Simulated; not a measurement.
# Yb10Sb6, PBE: a self-consistent calculation at fixed positions

Program: an electronic-structure code (development build), plane waves with its own PAW datasets. The cell is a slab in vacuum. It was generated, and needn't be a real material.

## Input

Lengths are in Å, energies in eV and positions fractional. Keys for the starting density, mixing and convergence are left out.

```yaml
crystal:
  lattice:
    - [6.693578, 0.0, 0.0]
    - [-0.004787, -8.877916, 0.0]
    - [0.0, 0.0, 18.577682]
  atoms:
    - { symbol: Yb, position: [0.265085, 0.608204, 0.31287] }
    - { symbol: Yb, position: [0.758561, 0.87453, 0.313953] }
    - { symbol: Yb, position: [0.258304, 0.01461, 0.203681] }
    - { symbol: Yb, position: [0.732585, 0.870221, 0.100434] }
    - { symbol: Yb, position: [0.25983, 0.634514, 0.101246] }
    - { symbol: Yb, position: [0.752085, 0.497007, 0.210144] }
    - { symbol: Sb, position: [0.24949, 0.947604, 0.045375] }
    - { symbol: Sb, position: [0.743026, 0.565438, 0.048396] }
    - { symbol: Sb, position: [0.227143, 0.354124, 0.210416] }
    - { symbol: Sb, position: [0.749775, 0.552813, 0.377947] }
    - { symbol: Sb, position: [0.245122, 0.943824, 0.365328] }
    - { symbol: Sb, position: [0.760118, 0.15117, 0.203011] }
    - { symbol: Yb, position: [0.014691, 0.238757, 0.342402] }
    - { symbol: Yb, position: [0.51013, 0.239639, 0.066174] }
    - { symbol: Yb, position: [0.995464, 0.240628, 0.070434] }
    - { symbol: Yb, position: [0.496794, 0.234418, 0.340991] }
kpoints:
  mp_grid: { grid: [3, 2, 1], shift: [0.0, 0.0, 0.0] }
magnetization:
  spin_polarized: false
scf:
  occupations: { method: fermi_dirac }
  lower_state_search: "off"
hamiltonian:
  pseudopotentials: { kind: paw }
  xc: pbe
basis:
  ecutwfc: 420
```

## Result

- Free energy: -176865.6322 eV per cell, -11054.1020 eV per atom (its zero depends on the PAW datasets)
- Energy extrapolated to zero smearing: -176865.1381 eV per cell
- Valence electrons: 330
- k-points at the start of the run: 4
- Spin: not polarised

Electrons near each atom are the smooth valence density's integral over a sphere (radii in Å: Yb 1.40, Sb 1.40). The spheres may overlap, only waves up to 11 Å⁻¹ are summed, and the values aren't ionic charges.

| Atom | Electrons |
|---|---|
| Yb 1 | 21.97 |
| Yb 2 | 21.95 |
| Yb 3 | 22.03 |
| Yb 4 | 22.00 |
| Yb 5 | 21.96 |
| Yb 6 | 21.99 |
| Sb 7 | 13.22 |
| Sb 8 | 13.19 |
| Sb 9 | 13.30 |
| Sb 10 | 13.11 |
| Sb 11 | 13.19 |
| Sb 12 | 13.29 |
| Yb 13 | 22.08 |
| Yb 14 | 22.04 |
| Yb 15 | 22.07 |
| Yb 16 | 22.06 |

Long-wave Fourier components of the smooth valence density, as its integral over the cell times exp(-iG·r), in electrons:

| h k l | d, Å | Re | Im |
|---|---|---|---|
| 0 0 1 | 18.578 | 65.5 | -235 |
| 0 0 2 | 9.289 | -48.0 | -29.5 |
| 0 1 0 | 8.878 | 5.32 | -31.8 |
| 0 1 1 | 8.010 | -19.2 | -7.57 |
| 0 1 -1 | 8.010 | 26.9 | -2.08 |
| 1 0 0 | 6.694 | -2.94 | -0.30 |
| 0 1 2 | 6.418 | 2.60 | 4.62 |
| 0 1 -2 | 6.418 | 1.55 | 8.63 |
| 1 0 1 | 6.297 | -4.91 | 2.65 |
| 1 0 -1 | 6.297 | -1.66 | 1.22 |
| 0 0 3 | 6.193 | 66.1 | -62.6 |
| 1 0 2 | 5.431 | 0.22 | 5.89 |
| 1 0 -2 | 5.431 | -6.09 | 1.94 |
| 1 -1 0 | 5.346 | 3.43 | -10.3 |

This state isn't known to be the ground state.
